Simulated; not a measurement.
# OAl2, PBE: a self-consistent calculation at fixed positions

Program: an electronic-structure code (development build), plane waves with its own PAW datasets. The cell is strained, with displaced atoms. It was generated, and needn't be a real material.

## Input

Lengths are in Å, energies in eV and positions fractional. Keys for the starting density, mixing and convergence are left out.

```yaml
crystal:
  lattice:
    - [0.011068, 2.514112, 2.502623]
    - [2.516759, 0.001529, 2.512162]
    - [2.519098, 2.525989, -0.000809]
  atoms:
    - { symbol: O, position: [0.0064, 0.02829, 0.995989] }
    - { symbol: Al, position: [0.23986, 0.251805, 0.255599] }
    - { symbol: Al, position: [0.721063, 0.76377, 0.766817] }
kpoints:
  mp_grid: { grid: [6, 6, 6], shift: [0.0, 0.0, 0.0] }
magnetization:
  spin_polarized: false
scf:
  occupations: { method: fermi_dirac }
  lower_state_search: "off"
hamiltonian:
  pseudopotentials: { kind: paw }
  xc: pbe
basis:
  ecutwfc: 420
```

## Result

- Free energy: -1638.0860 eV per cell, -546.0287 eV per atom (its zero depends on the PAW datasets)
- Energy extrapolated to zero smearing: -1638.0690 eV per cell
- Valence electrons: 12
- k-points at the start of the run: 112
- Spin: not polarised

Electrons near each atom are the smooth valence density's integral over a sphere (radii in Å: O 0.95, Al 1.40). The spheres may overlap, only waves up to 11 Å⁻¹ are summed, and the values aren't ionic charges.

| Atom | Electrons |
|---|---|
| O 1 | 5.74 |
| Al 2 | 2.71 |
| Al 3 | 2.72 |

Long-wave Fourier components of the smooth valence density, as its integral over the cell times exp(-iG·r), in electrons:

| h k l | d, Å | Re | Im |
|---|---|---|---|
| 0 0 1 | 2.908 | 4.23 | 0.10 |
| 1 1 1 | 2.906 | 4.09 | -0.80 |
| 0 1 0 | 2.904 | 4.16 | -0.74 |
| 1 0 0 | 2.889 | 4.11 | -0.18 |
| 1 0 1 | 2.519 | 3.61 | -0.07 |
| 0 1 1 | 2.512 | 3.58 | -0.56 |
| 1 1 0 | 2.508 | 3.54 | -0.86 |
| 1 1 2 | 1.784 | 2.24 | -0.41 |
| 0 1 -1 | 1.781 | 2.21 | -0.54 |
| 1 2 1 | 1.778 | 2.07 | -0.93 |
| 1 -1 0 | 1.774 | 2.23 | 0.30 |
| 2 1 1 | 1.774 | 2.17 | -0.65 |
| 1 0 -1 | 1.772 | 2.24 | -0.24 |
| 1 0 2 | 1.522 | 1.86 | 0.01 |

This state isn't known to be the ground state.
